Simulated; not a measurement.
# Na2Fe2O4, PBE +U: a self-consistent calculation at fixed positions

Program: an electronic-structure code (development build), plane waves with its own PAW datasets. The cell matches entry 1010644 of the Crystallography Open Database, at 1.025 times its volume per atom.

## Input

Lengths are in Å, energies in eV and positions fractional. Keys for the starting density, mixing and convergence are left out.

```yaml
crystal:
  lattice:
    - [10.45191996, 2.93101285, 0.0]
    - [9.62997668, 4.28127478, 2.60146915]
    - [10.45191996, 1.35026193, 2.60146915]
  atoms:
    - { symbol: Na, position: [0.0, 0.0, 0.0], spin: 0.0 }
    - { symbol: Na, position: [0.5, 0.5, 0.5], spin: 0.0 }
    - { symbol: Fe, position: [0.25, 0.25, 0.25], spin: 4.0 }
    - { symbol: Fe, position: [0.75, 0.75, 0.75], spin: 4.0 }
    - { symbol: O, position: [0.111, 0.111, 0.111], spin: 0.0 }
    - { symbol: O, position: [0.611, 0.611, 0.611], spin: 0.0 }
    - { symbol: O, position: [0.389, 0.389, 0.389], spin: 0.0 }
    - { symbol: O, position: [0.889, 0.889, 0.889], spin: 0.0 }
kpoints:
  mp_grid: { grid: [7, 7, 7], shift: [0.5, 0.5, 0.5] }
magnetization:
  spin_polarized: true
scf:
  occupations: { method: fermi_dirac, width: 0.0232 }
hamiltonian:
  pseudopotentials: { kind: paw }
  xc: pbe
  hubbard:
    projectors: all-electron-ortho-atomic
    sites: [{ species: Fe, l: d, u: 4.04, j: 0.7 }]
basis:
  ecutwfc: 420
```

## Result

- Free energy: -14200.9404 eV per cell, -1775.1175 eV per atom (its zero depends on the PAW datasets)
- Energy extrapolated to zero smearing: -14200.9404 eV per cell
- Valence electrons: 74
- k-points at the start of the run: 172 (the crystal's symmetry wasn't imposed)
- Spin: collinear
- Total spin moment of the cell: about 2.0 μB

Electrons near each atom are the smooth valence density's integral over a sphere (radii in Å: Na 1.40, Fe 1.40, O 0.95). The spheres may overlap, only waves up to 11 Å⁻¹ are summed, and the values aren't ionic charges. The spin moments are the program's own, from other spheres that don't overlap.

| Atom | Electrons | Spin moment, μB |
|---|---|---|
| Na 1 | 8.37 | 0.00 |
| Na 2 | 8.37 | 0.00 |
| Fe 3 | 16.46 | 0.91 |
| Fe 4 | 16.46 | 0.91 |
| O 5 | 5.71 | -0.03 |
| O 6 | 5.71 | -0.03 |
| O 7 | 5.71 | -0.03 |
| O 8 | 5.71 | -0.03 |

Long-wave Fourier components of the smooth valence density, as its integral over the cell times exp(-iG·r), in electrons:

| h k l | d, Å | Re | Im |
|---|---|---|---|
| 2 2 2 | 5.356 | -23.5 | 0.00 |
| 4 4 4 | 2.678 | 25.4 | 0.00 |
| 1 0 1 | 2.602 | -5.35 | 0.00 |
| 0 1 1 | 2.602 | -5.35 | 0.00 |
| 1 1 0 | 2.602 | -5.35 | 0.00 |
| 1 2 1 | 2.505 | 17.7 | 0.00 |
| 2 1 1 | 2.505 | 17.7 | 0.00 |
| 1 1 2 | 2.505 | 17.7 | 0.00 |
| 3 2 3 | 2.204 | 40.2 | 0.00 |
| 2 3 3 | 2.204 | 40.2 | 0.00 |
| 3 3 2 | 2.204 | 40.2 | 0.00 |
| 4 3 3 | 2.038 | 3.07 | 0.00 |
| 3 3 4 | 2.038 | 3.07 | 0.00 |
| 3 4 3 | 2.038 | 3.07 | 0.00 |

A later search on this cell and these settings reached a state 1.4 meV per atom lower, so the state above isn't the ground state.
